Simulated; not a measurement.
# Cs2Se6Ho2Zn2, PBE +U: a self-consistent calculation at fixed positions

Program: an electronic-structure code (development build), plane waves with its own PAW datasets. The cell is a known structure type with other elements put in, then strained and with its atoms displaced. It was generated, and needn't be a real material.

## Input

Lengths are in Å, energies in eV and positions fractional. Keys for the starting density, mixing and convergence are left out.

```yaml
crystal:
  lattice:
    - [4.277018, 0.007588, -0.120425]
    - [2.124084, -7.815426, -0.32147]
    - [0.31803, -0.36291, -11.035085]
  atoms:
    - { symbol: Cs, position: [0.719905, 0.524696, 0.769071] }
    - { symbol: Cs, position: [0.245108, 0.483983, 0.251517] }
    - { symbol: Se, position: [0.100749, 0.871583, 0.756029] }
    - { symbol: Se, position: [0.980563, 0.090855, 0.241674] }
    - { symbol: Ho, position: [0.014015, 0.001597, 0.016198] }
    - { symbol: Ho, position: [0.978291, 0.982873, 0.495968] }
    - { symbol: Se, position: [0.354168, 0.2702, 0.932119] }
    - { symbol: Se, position: [0.63723, 0.736647, 0.459509] }
    - { symbol: Se, position: [0.652565, 0.76839, 0.041725] }
    - { symbol: Se, position: [0.362895, 0.229479, 0.53666] }
    - { symbol: Zn, position: [0.46449, 0.075335, 0.734966] }
    - { symbol: Zn, position: [0.573266, 0.907009, 0.239079] }
kpoints:
  mp_grid: { grid: [4, 3, 2], shift: [0.0, 0.5, 0.0] }
magnetization:
  spin_polarized: false
scf:
  occupations: { method: fermi_dirac, width: 0.0109 }
hamiltonian:
  pseudopotentials: { kind: paw }
  xc: pbe
  hubbard:
    projectors: all-electron-ortho-atomic
    sites: [{ species: Ho, l: f, u_eff: 6.51 }]
basis:
  ecutwfc: 420
```

## Result

- Free energy: -73437.9873 eV per cell, -6119.8323 eV per atom (its zero depends on the PAW datasets)
- Energy extrapolated to zero smearing: -73437.9873 eV per cell
- Valence electrons: 180
- k-points at the start of the run: 14
- Spin: not polarised

Electrons near each atom are the smooth valence density's integral over a sphere (radii in Å: Cs 1.40, Se 1.40, Ho 1.40, Zn 1.40). The spheres may overlap, only waves up to 11 Å⁻¹ are summed, and the values aren't ionic charges.

| Atom | Electrons |
|---|---|
| Cs 1 | 6.72 |
| Cs 2 | 6.70 |
| Se 3 | 15.03 |
| Se 4 | 15.17 |
| Ho 5 | 18.82 |
| Ho 6 | 18.73 |
| Se 7 | 14.97 |
| Se 8 | 14.98 |
| Se 9 | 15.08 |
| Se 10 | 15.04 |
| Zn 11 | 11.11 |
| Zn 12 | 11.20 |

Eigenvalues of the Hubbard occupation matrices (for one spin):

- Ho 5 4f: 0.03 0.12 1.00 1.00 1.00 1.00 1.00
- Ho 6 4f: 0.04 0.10 1.00 1.00 1.00 1.00 1.00

Long-wave Fourier components of the smooth valence density, as its integral over the cell times exp(-iG·r), in electrons:

| h k l | d, Å | Re | Im |
|---|---|---|---|
| 0 0 1 | 11.003 | 0.89 | -0.50 |
| 0 1 0 | 7.806 | 66.5 | 6.15 |
| 0 1 1 | 6.576 | 6.93 | -4.73 |
| 0 1 -1 | 6.176 | -8.24 | 3.90 |
| 0 0 2 | 5.502 | 20.8 | -0.72 |
| 0 1 2 | 4.645 | 9.32 | -10.3 |
| 0 1 -2 | 4.363 | 3.92 | 10.8 |
| 1 0 0 | 4.127 | 4.03 | -2.90 |
| 1 1 0 | 4.114 | -4.09 | 0.93 |
| 1 1 1 | 3.948 | -9.63 | -3.04 |
| 1 0 1 | 3.913 | 20.9 | -8.88 |
| 0 2 0 | 3.903 | 4.39 | 5.47 |
| 1 0 -1 | 3.817 | -14.5 | 5.32 |
| 1 1 -1 | 3.765 | 12.9 | -1.17 |

This state isn't known to be the ground state.
